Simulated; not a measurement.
# HoPt, PBEsol: a self-consistent calculation at fixed positions

Program: an electronic-structure code (development build), plane waves with its own PAW datasets. The cell is a known structure type with other elements put in, then strained and with its atoms displaced. It was generated, and needn't be a real material.

## Input

Lengths are in Å, energies in eV and positions fractional. Keys for the starting density, mixing and convergence are left out.

```yaml
crystal:
  lattice:
    - [3.516597, -0.005878, 0.002165]
    - [-0.005878, 3.560118, -0.002009]
    - [0.002165, -0.002009, 3.539843]
  atoms:
    - { symbol: Ho, position: [0.486489, 0.522645, 0.471378] }
    - { symbol: Pt, position: [0.014533, 0.007682, 0.079943] }
kpoints:
  mp_grid: { grid: [5, 5, 5], shift: [0.5, 0.0, 0.0] }
magnetization:
  spin_polarized: false
scf:
  occupations: { method: fermi_dirac }
  lower_state_search: "off"
hamiltonian:
  pseudopotentials: { kind: paw }
  xc: pbesol
basis:
  ecutwfc: 420
```

## Result

- Free energy: -23591.4243 eV per cell, -11795.7122 eV per atom (its zero depends on the PAW datasets)
- Energy extrapolated to zero smearing: -23591.0708 eV per cell
- Valence electrons: 39
- k-points at the start of the run: 63
- Spin: not polarised

Electrons near each atom are the smooth valence density's integral over a sphere (radii in Å: Ho 1.40, Pt 1.40). The spheres may overlap, only waves up to 11 Å⁻¹ are summed, and the values aren't ionic charges.

| Atom | Electrons |
|---|---|
| Ho 1 | 19.04 |
| Pt 2 | 16.94 |

Long-wave Fourier components of the smooth valence density, as its integral over the cell times exp(-iG·r), in electrons:

| h k l | d, Å | Re | Im |
|---|---|---|---|
| 0 1 0 | 3.560 | -2.38 | 1.54 |
| 0 0 1 | 3.540 | -3.87 | -8.76 |
| 1 0 0 | 3.517 | -2.56 | -2.42 |
| 0 1 -1 | 2.512 | 19.3 | 0.19 |
| 0 1 1 | 2.509 | 19.4 | -4.24 |
| 1 -1 0 | 2.506 | 20.4 | 2.27 |
| 1 1 0 | 2.498 | 20.6 | -1.91 |
| 1 0 1 | 2.496 | 18.7 | -1.90 |
| 1 0 -1 | 2.493 | 19.8 | 2.43 |
| 1 -1 1 | 2.047 | -3.30 | -7.24 |
| 1 -1 -1 | 2.044 | -3.80 | 2.45 |
| 1 1 1 | 2.041 | -4.37 | -5.09 |
| 1 1 -1 | 2.041 | -3.29 | 4.59 |
| 0 2 0 | 1.780 | 12.8 | -2.74 |

This state isn't known to be the ground state.
